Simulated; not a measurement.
# Tm2H4, r2SCAN +U: a self-consistent calculation at fixed positions

Program: an electronic-structure code (development build), plane waves with its own PAW datasets. The cell is a known structure type with other elements put in, at an estimated volume. It was generated, and needn't be a real material.

## Input

Lengths are in Å, energies in eV and positions fractional. Keys for the starting density, mixing and convergence are left out.

```yaml
crystal:
  lattice:
    - [-1.94533113, 1.94533113, 2.38658886]
    - [3.89066226, -3.89066226, 4.77317772]
    - [1.94533113, 1.94533113, -2.38658886]
  atoms:
    - { symbol: Tm, position: [0.0, 0.0, 0.0] }
    - { symbol: Tm, position: [0.0, 0.5, 0.0] }
    - { symbol: H, position: [0.75, 0.125, 0.5] }
    - { symbol: H, position: [0.75, 0.625, 0.5] }
    - { symbol: H, position: [0.25, 0.375, 0.5] }
    - { symbol: H, position: [0.25, 0.875, 0.5] }
kpoints:
  mp_grid: { grid: [6, 3, 6], shift: [0.5, 0.0, 0.5] }
magnetization:
  spin_polarized: true
scf:
  occupations: { method: gaussian, width: 0.2058 }
hamiltonian:
  pseudopotentials: { kind: paw }
  xc: r2scan
  hubbard:
    projectors: atomic
    sites: [{ species: Tm, l: f, u: 7.2, j: 0.66 }]
basis:
  ecutwfc: 500
```

## Result

- Free energy: -25913.2359 eV per cell, -4318.8726 eV per atom (its zero depends on the PAW datasets)
- Energy extrapolated to zero smearing: -25913.2192 eV per cell
- Valence electrons: 50
- k-points at the start of the run: 54 (the crystal's symmetry wasn't imposed)
- Spin: collinear
- Total spin moment of the cell: about 4.2 μB

Electrons near each atom are the smooth valence density's integral over a sphere (radii in Å: Tm 1.40, H 0.66). The spheres may overlap, only waves up to 11 Å⁻¹ are summed, and the values aren't ionic charges. The spin moments are the program's own, from other spheres that don't overlap.

| Atom | Electrons | Spin moment, μB |
|---|---|---|
| Tm 1 | 20.66 | 2.02 |
| Tm 2 | 20.66 | 2.02 |
| H 3 | 0.69 | 0.00 |
| H 4 | 0.69 | 0.00 |
| H 5 | 0.69 | 0.00 |
| H 6 | 0.69 | 0.00 |

Long-wave Fourier components of the smooth valence density, as the integral over the cell of the density times exp(-iG·r), in electrons:

| h k l | d, Å | Re | Im |
|---|---|---|---|
| 0 2 0 | 3.016 | 31.1 | 0.00 |
| 0 2 -1 | 3.016 | 31.0 | 0.00 |
| 1 0 0 | 3.016 | 31.1 | 0.00 |
| 1 0 -1 | 3.016 | 31.1 | 0.00 |
| 0 0 1 | 2.751 | 26.7 | 0.00 |
| 1 -2 0 | 2.751 | 26.7 | 0.00 |
| 1 2 -1 | 2.387 | 24.3 | 0.00 |
| 1 -2 1 | 1.945 | 24.2 | 0.00 |
| 1 -2 -1 | 1.945 | 24.2 | 0.00 |
| 0 4 -1 | 1.803 | 22.1 | 0.00 |
| 1 2 0 | 1.803 | 22.2 | 0.00 |
| 1 2 -2 | 1.803 | 22.1 | 0.00 |
| 2 0 -1 | 1.803 | 22.1 | 0.00 |
| 2 -2 -1 | 1.635 | 18.2 | 0.00 |

This state isn't known to be the ground state. An open f shell has many self-consistent states, and a run often ends in a higher one.
